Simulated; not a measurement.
# C4SiH12, a composed functional: a self-consistent calculation at fixed positions

Program: an electronic-structure code (development build), plane waves with its own PAW datasets. The system is an isolated atom, molecule or cluster in a periodic box.

## Input

Lengths are in Å, energies in eV and positions fractional. Keys for the starting density, mixing and convergence are left out.

```yaml
crystal:
  lattice:
    - [11.812111, 0.0, 0.0]
    - [0.0, 10.812104, 0.0]
    - [0.0, 0.0, 11.855493]
  atoms:
    - { symbol: C, position: [0.387581692, 0.404233647, 0.523001981] }
    - { symbol: C, position: [0.398903377, 0.51269639, 0.425503976] }
    - { symbol: C, position: [0.527619595, 0.506634205, 0.379341268] }
    - { symbol: C, position: [0.410595605, 0.459139362, 0.643257116] }
    - { symbol: Si, position: [0.621318138, 0.578425072, 0.482990508] }
    - { symbol: H, position: [0.458424011, 0.333008889, 0.498731363] }
    - { symbol: H, position: [0.304816527, 0.361378776, 0.522583778] }
    - { symbol: H, position: [0.34413193, 0.492664535, 0.363868877] }
    - { symbol: H, position: [0.383774802, 0.59810622, 0.466165146] }
    - { symbol: H, position: [0.549963345, 0.405193881, 0.373934112] }
    - { symbol: H, position: [0.531783968, 0.55188457, 0.303701131] }
    - { symbol: H, position: [0.396519874, 0.552129277, 0.634031319] }
    - { symbol: H, position: [0.373606657, 0.395367101, 0.696298869] }
    - { symbol: H, position: [0.504612121, 0.441856114, 0.664593886] }
    - { symbol: H, position: [0.685339515, 0.666991111, 0.423514744] }
    - { symbol: H, position: [0.562874682, 0.629044082, 0.569163605] }
    - { symbol: H, position: [0.695183473, 0.480055004, 0.521793805] }
kpoints:
  mp_grid: { grid: [1, 1, 1], shift: [0.0, 0.0, 0.0] }
magnetization:
  spin_polarized: false
scf:
  occupations: { method: fixed }
  lower_state_search: "off"
hamiltonian:
  pseudopotentials: { kind: paw }
  xc: { exchange: r2scan, correlation: pbe }
basis:
  ecutwfc: 500
```

## Result

- Free energy: -1839.2966 eV per cell, -108.1939 eV per atom (its zero depends on the PAW datasets)
- Valence electrons: 32
- k-points at the start of the run: 1
- Spin: not polarised

Electrons near each atom are the smooth valence density's integral over a sphere (radii in Å: C 1.06, Si 1.40, H 0.66). The spheres may overlap, only waves up to 11 Å⁻¹ are summed, and the values aren't ionic charges.

| Atom | Electrons |
|---|---|
| C 1 | 4.42 |
| C 2 | 4.57 |
| C 3 | 4.55 |
| C 4 | 4.68 |
| Si 5 | 4.52 |
| H 6 | 0.81 |
| H 7 | 0.90 |
| H 8 | 1.02 |
| H 9 | 0.94 |
| H 10 | 0.84 |
| H 11 | 0.97 |
| H 12 | 0.97 |
| H 13 | 0.96 |
| H 14 | 0.82 |
| H 15 | 0.79 |
| H 16 | 0.83 |
| H 17 | 0.76 |

Long-wave Fourier components of the smooth valence density, as its integral over the cell times exp(-iG·r), in electrons:

| h k l | d, Å | Re | Im |
|---|---|---|---|
| 0 0 1 | 11.855 | -24.9 | -1.05 |
| 1 0 0 | 11.812 | -24.2 | -4.78 |
| 0 1 0 | 10.812 | -27.0 | -1.45 |
| 1 0 1 | 8.368 | 21.0 | 4.38 |
| 1 0 -1 | 8.368 | 15.9 | 2.31 |
| 0 1 1 | 7.989 | 22.9 | 2.07 |
| 0 1 -1 | 7.989 | 18.5 | -0.20 |
| 1 1 0 | 7.976 | 16.3 | 5.74 |
| 1 -1 0 | 7.976 | 25.1 | 3.13 |
| 1 1 1 | 6.617 | -15.2 | -5.79 |
| 1 1 -1 | 6.617 | -8.30 | -2.11 |
| 1 -1 1 | 6.617 | -19.7 | -2.69 |
| 1 -1 -1 | 6.617 | -18.8 | -1.72 |
| 0 0 2 | 5.928 | 10.1 | 2.61 |

This state isn't known to be the ground state.
